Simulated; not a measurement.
# Fe2P2, LDA +U: a self-consistent calculation at fixed positions

Program: an electronic-structure code (development build), plane waves with its own PAW datasets. The cell is a known structure type with other elements put in, at an estimated volume. It was generated, and needn't be a real material.

## Input

Lengths are in Å, energies in eV and positions fractional. Keys for the starting density, mixing and convergence are left out.

```yaml
crystal:
  lattice:
    - [4.99341111, 2.49670555, 2.49670555]
    - [2.49670555, 4.99341111, 2.49670555]
    - [2.49670555, 2.49670555, 4.99341111]
  atoms:
    - { symbol: Fe, position: [0.0, 0.0, 0.0], spin: 5.0 }
    - { symbol: Fe, position: [0.5, 0.5, 0.5], spin: 5.0 }
    - { symbol: P, position: [0.25, 0.25, 0.25] }
    - { symbol: P, position: [0.75, 0.75, 0.75] }
kpoints:
  mp_grid: { grid: [6, 6, 6], shift: [0.0, 0.0, 0.0] }
magnetization:
  spin_polarized: true
scf:
  occupations: { method: fermi_dirac, width: 0.0268 }
hamiltonian:
  pseudopotentials: { kind: paw }
  xc: lda
  hubbard:
    projectors: all-electron-ortho-atomic
    sites: [{ species: Fe, l: d, u_eff: 2.0 }]
basis:
  ecutwfc: 420
```

## Result

- Free energy: -10288.0162 eV per cell, -2572.0040 eV per atom (its zero depends on the PAW datasets)
- Energy extrapolated to zero smearing: -10288.0147 eV per cell
- Valence electrons: 42
- k-points at the start of the run: 112 (the crystal's symmetry wasn't imposed)
- Spin: collinear
- Total spin moment of the cell: about 5.8 μB

Electrons near each atom are the smooth valence density's integral over a sphere (radii in Å: Fe 1.40, P 1.39). The spheres may overlap, only waves up to 11 Å⁻¹ are summed, and the values aren't ionic charges. The spin moments are the program's own, from other spheres that don't overlap.

| Atom | Electrons | Spin moment, μB |
|---|---|---|
| Fe 1 | 15.51 | 2.83 |
| Fe 2 | 15.51 | 2.83 |
| P 3 | 4.54 | -0.06 |
| P 4 | 4.54 | -0.06 |

Long-wave Fourier components of the smooth valence density, as its integral over the cell times exp(-iG·r), in electrons:

| h k l | d, Å | Re | Im |
|---|---|---|---|
| 1 0 0 | 3.011 | -0.06 | 0.00 |
| 0 1 0 | 3.011 | 0.06 | 0.00 |
| 0 1 1 | 2.883 | 19.0 | 0.00 |
| 1 0 1 | 2.883 | 19.0 | 0.00 |
| 1 1 0 | 2.883 | 19.0 | 0.00 |
| 2 2 2 | 2.883 | 19.0 | 0.00 |
| 1 1 2 | 2.497 | 22.2 | 0.00 |
| 2 1 1 | 2.497 | 22.3 | 0.00 |
| 1 2 1 | 2.497 | 22.3 | 0.00 |
| 3 2 2 | 1.922 | -0.15 | 0.00 |
| 2 3 2 | 1.922 | 0.15 | 0.00 |
| 1 0 -1 | 1.765 | 14.8 | 0.00 |
| 0 1 -1 | 1.765 | 14.8 | 0.00 |
| 1 -1 0 | 1.765 | 14.9 | 0.00 |

This state isn't known to be the ground state.
